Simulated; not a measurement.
# Ga4Pt2Te2O4Tb4, PBE: a self-consistent calculation at fixed positions

Program: an electronic-structure code (development build), plane waves with its own PAW datasets. The cell is a stack of two films. It was generated, and needn't be a real material.

## Input

Lengths are in Å, energies in eV and positions fractional. Keys for the starting density, mixing and convergence are left out.

```yaml
crystal:
  lattice:
    - [3.93942, -0.014084, -0.037698]
    - [1.938673, 8.578528, 0.060414]
    - [-0.084845, 0.080954, 9.089338]
  atoms:
    - { symbol: Ga, position: [0.320084, 0.056128, 0.126012] }
    - { symbol: Ga, position: [0.528945, 0.627725, 0.206225] }
    - { symbol: Ga, position: [0.758483, 0.147192, 0.04002] }
    - { symbol: Ga, position: [0.419256, 0.872112, 0.284496] }
    - { symbol: Pt, position: [0.936468, 0.811977, 0.038306] }
    - { symbol: Pt, position: [0.14523, 0.389527, 0.126898] }
    - { symbol: Te, position: [0.589984, 0.990615, 0.511212] }
    - { symbol: Te, position: [0.413123, 0.307034, 0.834214] }
    - { symbol: O, position: [0.376306, 0.412815, 0.427273] }
    - { symbol: O, position: [0.203795, 0.72524, 0.75203] }
    - { symbol: O, position: [0.792064, 0.566948, 0.589264] }
    - { symbol: O, position: [0.640862, 0.878178, 0.914241] }
    - { symbol: Tb, position: [0.922186, 0.317219, 0.520548] }
    - { symbol: Tb, position: [0.757458, 0.637488, 0.83687] }
    - { symbol: Tb, position: [0.25914, 0.658791, 0.507202] }
    - { symbol: Tb, position: [0.093747, 0.974335, 0.827366] }
kpoints:
  mp_grid: { grid: [5, 2, 2], shift: [0.0, 0.5, 0.5] }
magnetization:
  spin_polarized: false
scf:
  occupations: { method: fermi_dirac }
  lower_state_search: "off"
hamiltonian:
  pseudopotentials: { kind: paw }
  xc: pbe
basis:
  ecutwfc: 420
```

## Result

- Free energy: -96168.4279 eV per cell, -6010.5267 eV per atom (its zero depends on the PAW datasets)
- Energy extrapolated to zero smearing: -96166.8994 eV per cell
- Valence electrons: 220
- k-points at the start of the run: 10
- Spin: not polarised

Electrons near each atom are the smooth valence density's integral over a sphere (radii in Å: Ga 1.40, Pt 1.40, Te 1.40, O 0.95, Tb 1.40). The spheres may overlap, only waves up to 11 Å⁻¹ are summed, and the values aren't ionic charges.

| Atom | Electrons |
|---|---|
| Ga 1 | 12.62 |
| Ga 2 | 11.98 |
| Ga 3 | 12.48 |
| Ga 4 | 12.57 |
| Pt 5 | 18.10 |
| Pt 6 | 16.67 |
| Te 7 | 14.21 |
| Te 8 | 14.18 |
| O 9 | 5.60 |
| O 10 | 5.71 |
| O 11 | 5.70 |
| O 12 | 6.16 |
| Tb 13 | 16.88 |
| Tb 14 | 17.13 |
| Tb 15 | 17.04 |
| Tb 16 | 17.21 |

Long-wave Fourier components of the smooth valence density, as its integral over the cell times exp(-iG·r), in electrons:

| h k l | d, Å | Re | Im |
|---|---|---|---|
| 0 0 1 | 9.087 | 19.4 | 5.14 |
| 0 1 0 | 8.584 | 4.09 | 19.5 |
| 0 1 1 | 6.297 | 18.1 | 0.15 |
| 0 1 -1 | 6.185 | 24.9 | 2.25 |
| 0 0 2 | 4.543 | 25.5 | -4.59 |
| 0 2 0 | 4.292 | -2.95 | 7.93 |
| 0 1 2 | 4.046 | -8.61 | -7.77 |
| 0 1 -2 | 3.986 | 17.0 | -20.4 |
| 0 2 1 | 3.908 | 2.50 | -4.03 |
| 0 2 -1 | 3.854 | -13.4 | 7.95 |
| 1 0 0 | 3.845 | -2.65 | -8.18 |
| 1 1 0 | 3.833 | -8.57 | -4.51 |
| 1 0 -1 | 3.570 | 26.7 | -11.1 |
| 1 1 -1 | 3.550 | 0.89 | 4.84 |

This state isn't known to be the ground state.
